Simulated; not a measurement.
# Li7F8, PBE: a self-consistent calculation at fixed positions

Program: an electronic-structure code (development build), plane waves with its own PAW datasets. The cell is a crystal's, with a point defect. It was generated, and needn't be a real material.

## Input

Lengths are in Å, energies in eV and positions fractional. Keys for the starting density, mixing and convergence are left out.

```yaml
crystal:
  lattice:
    - [0.0, 4.03799452, 4.03799452]
    - [4.03799452, 0.0, 4.03799452]
    - [4.03799452, 4.03799452, 0.0]
  atoms:
    - { symbol: Li, position: [0.0, 0.0, 0.5] }
    - { symbol: Li, position: [0.0, 0.5, 0.0] }
    - { symbol: Li, position: [0.0, 0.5, 0.5] }
    - { symbol: Li, position: [0.5, 0.0, 0.0] }
    - { symbol: Li, position: [0.5, 0.0, 0.5] }
    - { symbol: Li, position: [0.5, 0.5, 0.0] }
    - { symbol: Li, position: [0.5, 0.5, 0.5] }
    - { symbol: F, position: [0.25, 0.25, 0.25] }
    - { symbol: F, position: [0.258944257, 0.258944257, 0.741055743], spin: 0.1667 }
    - { symbol: F, position: [0.258944257, 0.741055743, 0.258944257], spin: 0.1667 }
    - { symbol: F, position: [0.258944257, 0.741055743, 0.741055743], spin: 0.1667 }
    - { symbol: F, position: [0.741055743, 0.258944257, 0.258944257], spin: 0.1667 }
    - { symbol: F, position: [0.741055743, 0.258944257, 0.741055743], spin: 0.1667 }
    - { symbol: F, position: [0.741055743, 0.741055743, 0.258944257], spin: 0.1667 }
    - { symbol: F, position: [0.75, 0.75, 0.75] }
kpoints:
  mp_grid: { grid: [4, 4, 4], shift: [0.0, 0.0, 0.0] }
magnetization:
  spin_polarized: true
scf:
  occupations: { method: fermi_dirac }
hamiltonian:
  pseudopotentials: { kind: paw }
  xc: pbe
basis:
  ecutwfc: 420
```

## Result

- Free energy: -7918.1464 eV per cell, -527.8764 eV per atom (its zero depends on the PAW datasets)
- Energy extrapolated to zero smearing: -7918.0189 eV per cell
- Valence electrons: 77
- k-points at the start of the run: 8
- Spin: collinear
- Total spin moment of the cell: about 0.7 μB

Electrons near each atom are the smooth valence density's integral over a sphere (radii in Å: Li 1.40, F 0.96). The spheres may overlap, only waves up to 11 Å⁻¹ are summed, and the values aren't ionic charges. The spin moments are the program's own, from other spheres that don't overlap.

| Atom | Electrons | Spin moment, μB |
|---|---|---|
| Li 1 | 3.54 | 0.00 |
| Li 2 | 3.54 | 0.00 |
| Li 3 | 3.54 | 0.00 |
| Li 4 | 3.54 | 0.00 |
| Li 5 | 3.54 | 0.00 |
| Li 6 | 3.54 | 0.00 |
| Li 7 | 4.12 | 0.00 |
| F 8 | 6.74 | 0.02 |
| F 9 | 6.68 | 0.10 |
| F 10 | 6.68 | 0.10 |
| F 11 | 6.68 | 0.10 |
| F 12 | 6.68 | 0.10 |
| F 13 | 6.68 | 0.10 |
| F 14 | 6.68 | 0.10 |
| F 15 | 6.74 | 0.02 |

Long-wave Fourier components of the smooth valence density, as its integral over the cell times exp(-iG·r), in electrons:

| h k l | d, Å | Re | Im |
|---|---|---|---|
| 0 0 1 | 4.663 | -4.42 | 0.00 |
| 0 1 0 | 4.663 | -4.42 | 0.00 |
| 1 0 0 | 4.663 | -4.42 | 0.00 |
| 1 1 1 | 4.663 | -4.42 | 0.00 |
| 0 1 1 | 4.038 | -2.04 | 0.00 |
| 1 0 1 | 4.038 | -2.04 | 0.00 |
| 1 1 0 | 4.038 | -2.04 | 0.00 |
| 1 2 1 | 2.855 | -1.60 | 0.00 |
| 2 1 1 | 2.855 | -1.60 | 0.00 |
| 0 1 -1 | 2.855 | -1.60 | 0.00 |
| 1 0 -1 | 2.855 | -1.60 | 0.00 |
| 1 1 2 | 2.855 | -1.60 | 0.00 |
| 1 -1 0 | 2.855 | -1.60 | 0.00 |
| 0 1 2 | 2.435 | -1.12 | 0.00 |

This state isn't known to be the ground state.
